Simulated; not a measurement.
# Ca7N2Tl3, a composed functional: a self-consistent calculation at fixed positions

Program: an electronic-structure code (development build), plane waves with its own PAW datasets. The cell matches entry 1534071 of the Crystallography Open Database, at 1.019 times its volume per atom.

## Input

Lengths are in Å, energies in eV and positions fractional. Keys for the starting density, mixing and convergence are left out.

```yaml
crystal:
  lattice:
    - [4.93121, 0.0, 0.0]
    - [2.465605, -12.459005, 0.0]
    - [0.0, 0.0, -4.911083]
  atoms:
    - { symbol: Ca, position: [0.0, 0.0, 0.0] }
    - { symbol: "N", position: [0.1027, 0.7946, 0.0] }
    - { symbol: "N", position: [0.8973, 0.2054, 0.0] }
    - { symbol: Ca, position: [0.40004, 0.19992, 0.0] }
    - { symbol: Ca, position: [0.59996, 0.80008, 0.0] }
    - { symbol: Ca, position: [0.1982, 0.6036, 0.0] }
    - { symbol: Ca, position: [0.8018, 0.3964, 0.0] }
    - { symbol: Tl, position: [0.29317, 0.41366, 0.5] }
    - { symbol: Tl, position: [0.70683, 0.58634, 0.5] }
    - { symbol: Tl, position: [0.5, 0.0, 0.5] }
    - { symbol: Ca, position: [0.0998, 0.8004, 0.5] }
    - { symbol: Ca, position: [0.9002, 0.1996, 0.5] }
kpoints:
  mp_grid: { grid: [4, 2, 4], shift: [0.5, 0.5, 0.5] }
magnetization:
  spin_polarized: false
scf:
  occupations: { method: fermi_dirac }
  lower_state_search: "off"
hamiltonian:
  pseudopotentials: { kind: paw }
  xc: { exchange: { pbe: 0.5, slater: 0.5 }, correlation: pbesol }
basis:
  ecutwfc: 420
```

## Result

- Free energy: -47065.3622 eV per cell, -3922.1135 eV per atom (its zero depends on the PAW datasets)
- Energy extrapolated to zero smearing: -47065.2405 eV per cell
- Valence electrons: 119
- k-points at the start of the run: 8
- Spin: not polarised

Electrons near each atom are the smooth valence density's integral over a sphere (radii in Å: Ca 1.40, N 1.02, Tl 1.40). The spheres may overlap, only waves up to 11 Å⁻¹ are summed, and the values aren't ionic charges.

| Atom | Electrons |
|---|---|
| Ca 1 | 8.47 |
| N 2 | 4.68 |
| N 3 | 4.68 |
| Ca 4 | 8.51 |
| Ca 5 | 8.51 |
| Ca 6 | 8.49 |
| Ca 7 | 8.49 |
| Tl 8 | 11.32 |
| Tl 9 | 11.32 |
| Tl 10 | 11.35 |
| Ca 11 | 8.52 |
| Ca 12 | 8.52 |

Long-wave Fourier components of the smooth valence density, as its integral over the cell times exp(-iG·r), in electrons:

| h k l | d, Å | Re | Im |
|---|---|---|---|
| 0 1 0 | 12.459 | 0.06 | 0.00 |
| 0 2 0 | 6.229 | -0.86 | 0.00 |
| 0 0 1 | 4.911 | 1.84 | 0.00 |
| 1 0 0 | 4.837 | 4.30 | 0.00 |
| 1 1 0 | 4.837 | 4.30 | 0.00 |
| 0 1 1 | 4.569 | 4.94 | 0.00 |
| 0 1 -1 | 4.569 | 4.94 | 0.00 |
| 1 2 0 | 4.240 | -3.49 | 0.00 |
| 1 -1 0 | 4.240 | -3.48 | 0.00 |
| 0 3 0 | 4.153 | -6.89 | 0.00 |
| 0 2 1 | 3.857 | -13.7 | 0.00 |
| 0 2 -1 | 3.857 | -13.7 | 0.00 |
| 1 3 0 | 3.505 | -12.9 | 0.00 |
| 1 -2 0 | 3.505 | -12.9 | 0.00 |

This state isn't known to be the ground state.
